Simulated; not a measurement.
# Si4Pt4Ni, a composed functional: a self-consistent calculation at fixed positions

Program: an electronic-structure code (development build), plane waves with its own PAW datasets. The cell is a crystal's, with a point defect. It was generated, and needn't be a real material.

## Input

Lengths are in Å, energies in eV and positions fractional. Keys for the starting density, mixing and convergence are left out.

```yaml
crystal:
  lattice:
    - [6.156044, 0.016983, -0.003549]
    - [0.01601, 5.797958, 0.005879]
    - [-0.002152, 0.003781, 3.722713]
  atoms:
    - { symbol: Si, position: [0.554184, 0.183994, 0.236363] }
    - { symbol: Si, position: [0.402293, 0.815497, 0.73773] }
    - { symbol: Si, position: [0.082866, 0.348925, 0.758293] }
    - { symbol: Si, position: [0.914499, 0.693418, 0.222637] }
    - { symbol: Pt, position: [0.193551, 0.019803, 0.243094] }
    - { symbol: Pt, position: [0.824319, 0.998313, 0.777212] }
    - { symbol: Pt, position: [0.704985, 0.489896, 0.81146] }
    - { symbol: Pt, position: [0.305715, 0.514114, 0.231984] }
    - { symbol: Ni, position: [0.642318, 0.75454, 0.381152] }
kpoints:
  mp_grid: { grid: [2, 2, 3], shift: [0, 0, 0] }
magnetization:
  spin_polarized: false
scf:
  occupations: { method: fermi_dirac }
hamiltonian:
  pseudopotentials: { kind: paw }
  xc: { preset: r2scan0, exx: 0.301 }
basis:
  ecutwfc: 500
```

## Result

The hybrid ran on the mesh above. Its free energy and density were then corrected to a 3×3×5 mesh, by adding the change that an r2SCAN run showed between the two meshes.

- Free energy: -58529.7665 eV per cell, -6503.3074 eV per atom (its zero depends on the PAW datasets)
- Valence electrons: 106
- k-points at the start of the run: 8
- Spin: not polarised

Electrons near each atom are the smooth valence density's integral over a sphere (radii in Å: Si 1.40, Pt 1.40, Ni 1.38). The spheres may overlap, only waves up to 11 Å⁻¹ are summed, and the values aren't ionic charges.

| Atom | Electrons |
|---|---|
| Si 1 | 3.44 |
| Si 2 | 3.75 |
| Si 3 | 3.42 |
| Si 4 | 4.66 |
| Pt 5 | 17.20 |
| Pt 6 | 17.18 |
| Pt 7 | 17.40 |
| Pt 8 | 17.30 |
| Ni 9 | 19.14 |

Long-wave Fourier components of the smooth valence density, as its integral over the cell times exp(-iG·r), in electrons:

| h k l | d, Å | Re | Im |
|---|---|---|---|
| 1 0 0 | 6.156 | -7.77 | 12.1 |
| 0 1 0 | 5.798 | 0.11 | 15.6 |
| 1 1 0 | 4.232 | 4.19 | -10.5 |
| 1 -1 0 | 4.209 | 28.2 | 9.52 |
| 0 0 1 | 3.723 | -1.55 | -11.2 |
| 1 0 -1 | 3.187 | 38.1 | -11.9 |
| 1 0 1 | 3.184 | -25.8 | 4.49 |
| 0 1 1 | 3.135 | 6.00 | -10.4 |
| 0 1 -1 | 3.130 | -13.1 | -10.7 |
| 2 0 0 | 3.078 | -34.0 | -10.2 |
| 0 2 0 | 2.899 | 25.9 | -1.82 |
| 1 1 1 | 2.796 | 6.33 | 13.0 |
| 1 1 -1 | 2.794 | 14.3 | -3.66 |
| 1 -1 -1 | 2.792 | -9.63 | -0.14 |

This state isn't known to be the ground state.
